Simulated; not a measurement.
# Ho2B4C4, a composed functional: a self-consistent calculation at fixed positions

Program: an electronic-structure code (development build), plane waves with its own PAW datasets. The cell is strained, with displaced atoms. It was generated, and needn't be a real material.

## Input

Lengths are in Å, energies in eV and positions fractional. Keys for the starting density, mixing and convergence are left out.

```yaml
crystal:
  lattice:
    - [5.285472, -0.093084, 0.072466]
    - [-0.093084, 5.339368, 0.096099]
    - [0.047974, 0.063619, 3.679022]
  atoms:
    - { symbol: Ho, position: [0.001162, 0.991652, 0.004278] }
    - { symbol: Ho, position: [0.535035, 0.521061, 0.012088] }
    - { symbol: B, position: [0.349784, 0.881919, 0.510657] }
    - { symbol: B, position: [0.149197, 0.379557, 0.456643] }
    - { symbol: B, position: [0.601463, 0.16857, 0.503582] }
    - { symbol: B, position: [0.834308, 0.627608, 0.533742] }
    - { symbol: C, position: [0.146665, 0.66114, 0.537894] }
    - { symbol: C, position: [0.327612, 0.131243, 0.440474] }
    - { symbol: C, position: [0.830759, 0.344734, 0.514061] }
    - { symbol: C, position: [0.609154, 0.842047, 0.497659] }
kpoints:
  mp_grid: { grid: [4, 4, 5], shift: [0.0, 0.5, 0.0] }
magnetization:
  spin_polarized: false
scf:
  occupations: { method: fermi_dirac }
  lower_state_search: standard
hamiltonian:
  pseudopotentials: { kind: paw }
  xc: { exchange: r2scan, correlation: pbe }
basis:
  ecutwfc: 500
```

## Result

- Free energy: -24287.6775 eV per cell, -2428.7678 eV per atom (its zero depends on the PAW datasets)
- Energy extrapolated to zero smearing: -24287.3264 eV per cell
- Valence electrons: 70
- k-points at the start of the run: 40
- Spin: not polarised

Electrons near each atom are the smooth valence density's integral over a sphere (radii in Å: Ho 1.40, B 1.15, C 1.06). The spheres may overlap, only waves up to 11 Å⁻¹ are summed, and the values aren't ionic charges.

| Atom | Electrons |
|---|---|
| Ho 1 | 18.94 |
| Ho 2 | 19.10 |
| B 3 | 4.68 |
| B 4 | 3.50 |
| B 5 | 3.86 |
| B 6 | 3.76 |
| C 7 | 4.29 |
| C 8 | 4.63 |
| C 9 | 4.38 |
| C 10 | 4.35 |

Long-wave Fourier components of the smooth valence density, as its integral over the cell times exp(-iG·r), in electrons:

| h k l | d, Å | Re | Im |
|---|---|---|---|
| 0 1 0 | 5.334 | 0.12 | 3.39 |
| 1 0 0 | 5.282 | -0.81 | 2.83 |
| 1 -1 0 | 3.822 | 23.7 | -3.82 |
| 1 1 0 | 3.688 | 23.4 | -6.31 |
| 0 0 1 | 3.676 | 12.2 | -1.69 |
| 0 1 1 | 3.079 | -1.37 | 2.01 |
| 1 0 1 | 3.057 | 0.42 | 4.83 |
| 1 0 -1 | 2.979 | 2.00 | 1.83 |
| 0 1 -1 | 2.977 | 1.28 | 2.61 |
| 0 2 0 | 2.667 | 21.0 | -1.93 |
| 1 1 1 | 2.663 | 27.5 | -2.54 |
| 1 -1 -1 | 2.657 | 30.0 | 1.30 |
| 1 -1 1 | 2.642 | 29.3 | -3.23 |
| 2 0 0 | 2.641 | 19.9 | -6.05 |

This state isn't known to be the ground state.
